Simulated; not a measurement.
# Sb4Ce4Te4, r2SCAN: a self-consistent calculation at fixed positions

Program: an electronic-structure code (development build), plane waves with its own PAW datasets. The cell is strained, with displaced atoms. It was generated, and needn't be a real material.

## Input

Lengths are in Å, energies in eV and positions fractional. Keys for the starting density, mixing and convergence are left out.

```yaml
crystal:
  lattice:
    - [19.076845, -0.009474, 0.003424]
    - [-0.002166, 4.313531, 0.028478]
    - [0.000785, 0.02857, 4.335481]
  atoms:
    - { symbol: Sb, position: [0.493449, 0.733808, 0.256451] }
    - { symbol: Sb, position: [0.975754, 0.289695, 0.795353] }
    - { symbol: Sb, position: [0.006822, 0.744641, 0.277991] }
    - { symbol: Sb, position: [0.493664, 0.303577, 0.766419] }
    - { symbol: Ce, position: [0.35052, 0.235358, 0.290139] }
    - { symbol: Ce, position: [0.144565, 0.81569, 0.748093] }
    - { symbol: Ce, position: [0.850315, 0.195244, 0.219448] }
    - { symbol: Ce, position: [0.658499, 0.803337, 0.762267] }
    - { symbol: Te, position: [0.195861, 0.199694, 0.278029] }
    - { symbol: Te, position: [0.300507, 0.647609, 0.841523] }
    - { symbol: Te, position: [0.686692, 0.266557, 0.256517] }
    - { symbol: Te, position: [0.809509, 0.73242, 0.710228] }
kpoints:
  mp_grid: { grid: [1, 4, 4], shift: [0.5, 0.5, 0.0] }
magnetization:
  spin_polarized: false
scf:
  occupations: { method: gaussian, width: 0.0451 }
  lower_state_search: standard
hamiltonian:
  pseudopotentials: { kind: paw }
  xc: r2scan
basis:
  ecutwfc: 500
```

## Result

- Free energy: -80346.1303 eV per cell, -6695.5109 eV per atom (its zero depends on the PAW datasets)
- Energy extrapolated to zero smearing: -80346.1080 eV per cell
- Valence electrons: 172
- k-points at the start of the run: 8
- Spin: not polarised

Electrons near each atom are the smooth valence density's integral over a sphere (radii in Å: Sb 1.40, Ce 1.40, Te 1.40). The spheres may overlap, only waves up to 11 Å⁻¹ are summed, and the values aren't ionic charges.

| Atom | Electrons |
|---|---|
| Sb 1 | 13.11 |
| Sb 2 | 13.12 |
| Sb 3 | 13.08 |
| Sb 4 | 13.11 |
| Ce 5 | 9.35 |
| Ce 6 | 9.34 |
| Ce 7 | 9.33 |
| Ce 8 | 9.33 |
| Te 9 | 14.38 |
| Te 10 | 14.33 |
| Te 11 | 14.33 |
| Te 12 | 14.35 |

Long-wave Fourier components of the smooth valence density, as the integral over the cell of the density times exp(-iG·r), in electrons:

| h k l | d, Å | Re | Im |
|---|---|---|---|
| 1 0 0 | 19.077 | 0.65 | 0.38 |
| 2 0 0 | 9.538 | -3.32 | 4.50 |
| 3 0 0 | 6.359 | -0.65 | 2.74 |
| 4 0 0 | 4.769 | 26.9 | 9.40 |
| 0 0 1 | 4.335 | 2.93 | -2.17 |
| 0 1 0 | 4.313 | -5.71 | -1.52 |
| 1 0 1 | 4.228 | -5.43 | -1.92 |
| 1 0 -1 | 4.227 | 2.03 | -5.79 |
| 1 -1 0 | 4.208 | 7.08 | -0.76 |
| 1 1 0 | 4.206 | 6.42 | 4.52 |
| 2 0 1 | 3.947 | -7.66 | 3.55 |
| 2 0 -1 | 3.946 | 8.77 | 4.07 |
| 2 -1 0 | 3.932 | -4.52 | -11.2 |
| 2 1 0 | 3.929 | -6.19 | -7.55 |

This state isn't known to be the ground state. Spin polarisation was switched off, and a magnetic state may lie much lower.
